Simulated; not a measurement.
# As2Fe4, r2SCAN: a self-consistent calculation at fixed positions

Program: an electronic-structure code (development build), plane waves with its own PAW datasets. The cell is a known structure type with other elements put in, at an estimated volume. It was generated, and needn't be a real material.

## Input

Lengths are in Å, energies in eV and positions fractional. Keys for the starting density, mixing and convergence are left out.

```yaml
crystal:
  lattice:
    - [0.0, 3.565312, 3.565312]
    - [3.565312, 0.0, 3.565312]
    - [3.565312, 3.565312, 0.0]
  atoms:
    - { symbol: As, position: [0.0, 0.0, 0.0] }
    - { symbol: As, position: [0.25, 0.25, 0.25] }
    - { symbol: Fe, position: [0.625, 0.625, 0.625] }
    - { symbol: Fe, position: [0.125, 0.625, 0.625] }
    - { symbol: Fe, position: [0.625, 0.625, 0.125] }
    - { symbol: Fe, position: [0.625, 0.125, 0.625] }
kpoints:
  mp_grid: { grid: [5, 5, 5], shift: [0.0, 0.0, 0.0] }
magnetization:
  spin_polarized: false
scf:
  occupations: { method: fermi_dirac, width: 0.104 }
  lower_state_search: "off"
hamiltonian:
  pseudopotentials: { kind: paw }
  xc: r2scan
basis:
  ecutwfc: 500
```

## Result

- Free energy: -27665.1161 eV per cell, -4610.8527 eV per atom (its zero depends on the PAW datasets)
- Energy extrapolated to zero smearing: -27664.8191 eV per cell
- Valence electrons: 94
- k-points at the start of the run: 10
- Spin: not polarised

Electrons near each atom are the smooth valence density's integral over a sphere (radii in Å: As 1.40, Fe 1.40). The spheres may overlap, only waves up to 11 Å⁻¹ are summed, and the values aren't ionic charges.

| Atom | Electrons |
|---|---|
| As 1 | 13.79 |
| As 2 | 13.79 |
| Fe 3 | 15.64 |
| Fe 4 | 15.64 |
| Fe 5 | 15.64 |
| Fe 6 | 15.64 |

Long-wave Fourier components of the smooth valence density, as its integral over the cell times exp(-iG·r), in electrons:

| h k l | d, Å | Re | Im |
|---|---|---|---|
| 0 0 1 | 4.117 | -6.89 | 6.89 |
| 0 1 0 | 4.117 | -6.89 | 6.89 |
| 1 0 0 | 4.117 | -6.89 | 6.89 |
| 1 1 1 | 4.117 | -6.89 | -6.89 |
| 0 1 -1 | 2.521 | 17.6 | 0.00 |
| 1 0 -1 | 2.521 | 17.6 | 0.00 |
| 1 1 2 | 2.521 | 17.6 | 0.00 |
| 1 2 1 | 2.521 | 17.6 | 0.00 |
| 1 -1 0 | 2.521 | 17.6 | 0.00 |
| 2 1 1 | 2.521 | 17.6 | 0.00 |
| 0 1 2 | 2.150 | 20.3 | 20.3 |
| 0 2 1 | 2.150 | 20.3 | 20.3 |
| 1 0 2 | 2.150 | 20.3 | 20.3 |
| 1 1 -1 | 2.150 | 20.3 | -20.3 |

This state isn't known to be the ground state.
